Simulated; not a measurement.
# P6Sr2, PBE0: a self-consistent calculation at fixed positions

Program: an electronic-structure code (development build), plane waves with its own PAW datasets. The cell is strained, with displaced atoms. It was generated, and needn't be a real material.

## Input

Lengths are in Å, energies in eV and positions fractional. Keys for the starting density, mixing and convergence are left out.

```yaml
crystal:
  lattice:
    - [4.576915, 3.660928, -0.04323]
    - [4.54376, -3.61908, -0.238543]
    - [2.404945, -0.129592, -5.182635]
  atoms:
    - { symbol: P, position: [0.994926, 0.026142, 0.684379] }
    - { symbol: P, position: [0.009985, 0.981592, 0.2816] }
    - { symbol: Sr, position: [0.338817, 0.316666, 0.879262] }
    - { symbol: Sr, position: [0.65683, 0.650605, 0.164014] }
    - { symbol: P, position: [0.392196, 0.873648, 0.696269] }
    - { symbol: P, position: [0.124502, 0.59485, 0.316391] }
    - { symbol: P, position: [0.581049, 0.147694, 0.297721] }
    - { symbol: P, position: [0.884981, 0.409042, 0.664542] }
kpoints:
  mp_grid: { grid: [2, 2, 3], shift: [0, 0, 0] }
magnetization:
  spin_polarized: false
scf:
  occupations: { method: fermi_dirac }
hamiltonian:
  pseudopotentials: { kind: paw }
  xc: pbe0
basis:
  ecutwfc: 420
```

## Result

The hybrid ran on the mesh above. Its free energy and density were then corrected to a 3×4×4 mesh, by adding the change that a PBE run showed between the two meshes.

- Free energy: -11635.5502 eV per cell, -1454.4438 eV per atom (its zero depends on the PAW datasets)
- Valence electrons: 50
- k-points at the start of the run: 8
- Spin: not polarised

Electrons near each atom are the smooth valence density's integral over a sphere (radii in Å: P 1.39, Sr 1.40). The spheres may overlap, only waves up to 11 Å⁻¹ are summed, and the values aren't ionic charges.

| Atom | Electrons |
|---|---|
| P 1 | 4.69 |
| P 2 | 4.63 |
| Sr 3 | 8.10 |
| Sr 4 | 8.08 |
| P 5 | 4.57 |
| P 6 | 4.92 |
| P 7 | 4.54 |
| P 8 | 4.91 |

Long-wave Fourier components of the smooth valence density, as its integral over the cell times exp(-iG·r), in electrons:

| h k l | d, Å | Re | Im |
|---|---|---|---|
| 1 0 0 | 5.515 | -1.62 | -0.91 |
| 0 1 0 | 5.342 | -1.54 | -1.18 |
| 0 0 1 | 5.100 | 1.53 | -1.66 |
| 0 1 1 | 4.521 | 3.64 | 0.28 |
| 1 0 1 | 4.358 | 1.15 | -0.38 |
| 1 1 1 | 4.248 | -2.14 | 0.50 |
| 1 1 0 | 4.076 | -1.97 | -0.85 |
| 1 -1 0 | 3.636 | 6.25 | -1.63 |
| 1 0 -1 | 3.333 | -11.2 | -1.66 |
| 0 1 -1 | 3.194 | -9.33 | -2.29 |
| 1 -1 -1 | 3.040 | 8.40 | 0.46 |
| 1 -1 1 | 2.887 | 6.40 | -1.35 |
| 1 1 2 | 2.800 | -12.4 | 0.33 |
| 2 1 1 | 2.799 | 4.45 | -0.35 |

This state isn't known to be the ground state.
